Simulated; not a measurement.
# Te, HSE06: a self-consistent calculation at fixed positions

Program: an electronic-structure code (development build), plane waves with its own PAW datasets. The cell is a known structure type with other elements put in, at an estimated volume. It was generated, and needn't be a real material.

## Input

Lengths are in Å, energies in eV and positions fractional. Keys for the starting density, mixing and convergence are left out.

```yaml
crystal:
  lattice:
    - [-2.076047, 2.076047, 2.076047]
    - [2.076047, -2.076047, 2.076047]
    - [2.076047, 2.076047, -2.076047]
  atoms:
    - { symbol: Te, position: [0.0, 0.0, 0.0] }
kpoints:
  mp_grid: { grid: [4, 4, 4], shift: [0, 0, 0] }
magnetization:
  spin_polarized: false
scf:
  occupations: { method: fermi_dirac, width: 0.032 }
hamiltonian:
  pseudopotentials: { kind: paw }
  xc: hse06
basis:
  ecutwfc: 420
```

## Result

The hybrid ran on the mesh above. Its free energy and density were then corrected to a 6×6×6 mesh, by adding the change that a PBE run showed between the two meshes.

- Free energy: -6983.5775 eV per cell, -6983.5775 eV per atom (its zero depends on the PAW datasets)
- Valence electrons: 16
- k-points at the start of the run: 8
- Spin: not polarised

Electrons near each atom are the smooth valence density's integral over a sphere (radii in Å: Te 1.40). The spheres may overlap, only waves up to 11 Å⁻¹ are summed, and the values aren't ionic charges.

| Atom | Electrons |
|---|---|
| Te 1 | 13.76 |

Long-wave Fourier components of the smooth valence density, as its integral over the cell times exp(-iG·r), in electrons:

| h k l | d, Å | Re | Im |
|---|---|---|---|
| 0 0 1 | 2.936 | 9.10 | 0.00 |
| 0 1 0 | 2.936 | 9.10 | 0.00 |
| 0 1 -1 | 2.936 | 9.10 | 0.00 |
| 1 0 0 | 2.936 | 9.10 | 0.00 |
| 1 0 -1 | 2.936 | 9.10 | 0.00 |
| 1 -1 0 | 2.936 | 9.10 | 0.00 |
| 1 1 -1 | 2.076 | 6.26 | 0.00 |
| 1 -1 1 | 2.076 | 6.26 | 0.00 |
| 1 -1 -1 | 2.076 | 6.26 | 0.00 |
| 0 1 1 | 1.695 | 4.76 | 0.00 |
| 0 1 -2 | 1.695 | 4.76 | 0.00 |
| 0 2 -1 | 1.695 | 4.76 | 0.00 |
| 1 0 1 | 1.695 | 4.76 | 0.00 |
| 1 0 -2 | 1.695 | 4.76 | 0.00 |

This state isn't known to be the ground state.
